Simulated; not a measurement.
# Zn3As6I2, r2SCAN: a self-consistent calculation at fixed positions

Program: an electronic-structure code (development build), plane waves with its own PAW datasets. The cell is a crystal's, with a point defect. It was generated, and needn't be a real material.

## Input

Lengths are in Å, energies in eV and positions fractional. Keys for the starting density, mixing and convergence are left out.

```yaml
crystal:
  lattice:
    - [4.163465, 4.57808, -0.055901]
    - [4.099044, -4.521434, 0.000337]
    - [1.490851, 0.055677, -7.590553]
  atoms:
    - { symbol: Zn, position: [0.390256, 0.098526, 0.70199] }
    - { symbol: Zn, position: [0.639903, 0.88802, 0.300794] }
    - { symbol: Zn, position: [0.090963, 0.400373, 0.189158] }
    - { symbol: As, position: [0.180618, 0.085485, 0.002688] }
    - { symbol: As, position: [0.90408, 0.829362, 0.446753] }
    - { symbol: As, position: [0.834205, 0.938026, 0.969958] }
    - { symbol: As, position: [0.072649, 0.160853, 0.522968] }
    - { symbol: As, position: [0.815904, 0.23164, 0.72655] }
    - { symbol: As, position: [0.189451, 0.800756, 0.232447] }
    - { symbol: I, position: [0.346196, 0.596798, 0.76682] }
    - { symbol: I, position: [0.661047, 0.330289, 0.257777] }
kpoints:
  mp_grid: { grid: [3, 3, 3], shift: [0.0, 0.0, 0.5] }
magnetization:
  spin_polarized: false
scf:
  occupations: { method: fermi_dirac }
  lower_state_search: "off"
hamiltonian:
  pseudopotentials: { kind: paw }
  xc: r2scan
basis:
  ecutwfc: 500
```

## Result

- Free energy: -54219.7524 eV per cell, -4929.0684 eV per atom (its zero depends on the PAW datasets)
- Energy extrapolated to zero smearing: -54219.6922 eV per cell
- Valence electrons: 160
- k-points at the start of the run: 14
- Spin: not polarised

Electrons near each atom are the smooth valence density's integral over a sphere (radii in Å: Zn 1.40, As 1.40, I 1.40). The spheres may overlap, only waves up to 11 Å⁻¹ are summed, and the values aren't ionic charges.

| Atom | Electrons |
|---|---|
| Zn 1 | 11.06 |
| Zn 2 | 11.38 |
| Zn 3 | 11.12 |
| As 4 | 14.31 |
| As 5 | 14.41 |
| As 6 | 14.05 |
| As 7 | 14.34 |
| As 8 | 14.18 |
| As 9 | 14.27 |
| I 10 | 15.06 |
| I 11 | 15.17 |

Long-wave Fourier components of the smooth valence density, as its integral over the cell times exp(-iG·r), in electrons:

| h k l | d, Å | Re | Im |
|---|---|---|---|
| 0 0 1 | 7.580 | -1.65 | -10.5 |
| 1 0 0 | 6.083 | 23.4 | -3.13 |
| 0 1 0 | 6.015 | 31.9 | -11.9 |
| 1 0 1 | 5.158 | 6.72 | -19.8 |
| 0 1 1 | 5.070 | 16.5 | 2.44 |
| 1 -1 0 | 4.549 | 8.78 | 11.0 |
| 0 1 -1 | 4.420 | -13.5 | -1.77 |
| 1 0 -1 | 4.416 | -11.1 | 0.81 |
| 1 1 0 | 4.048 | 19.1 | 2.76 |
| 1 -1 1 | 3.922 | -14.8 | 7.67 |
| 1 1 1 | 3.909 | 8.18 | 8.81 |
| 1 -1 -1 | 3.880 | 13.2 | -2.65 |
| 0 0 2 | 3.790 | -26.0 | -0.69 |
| 1 0 2 | 3.472 | 17.1 | -2.54 |

This state isn't known to be the ground state.
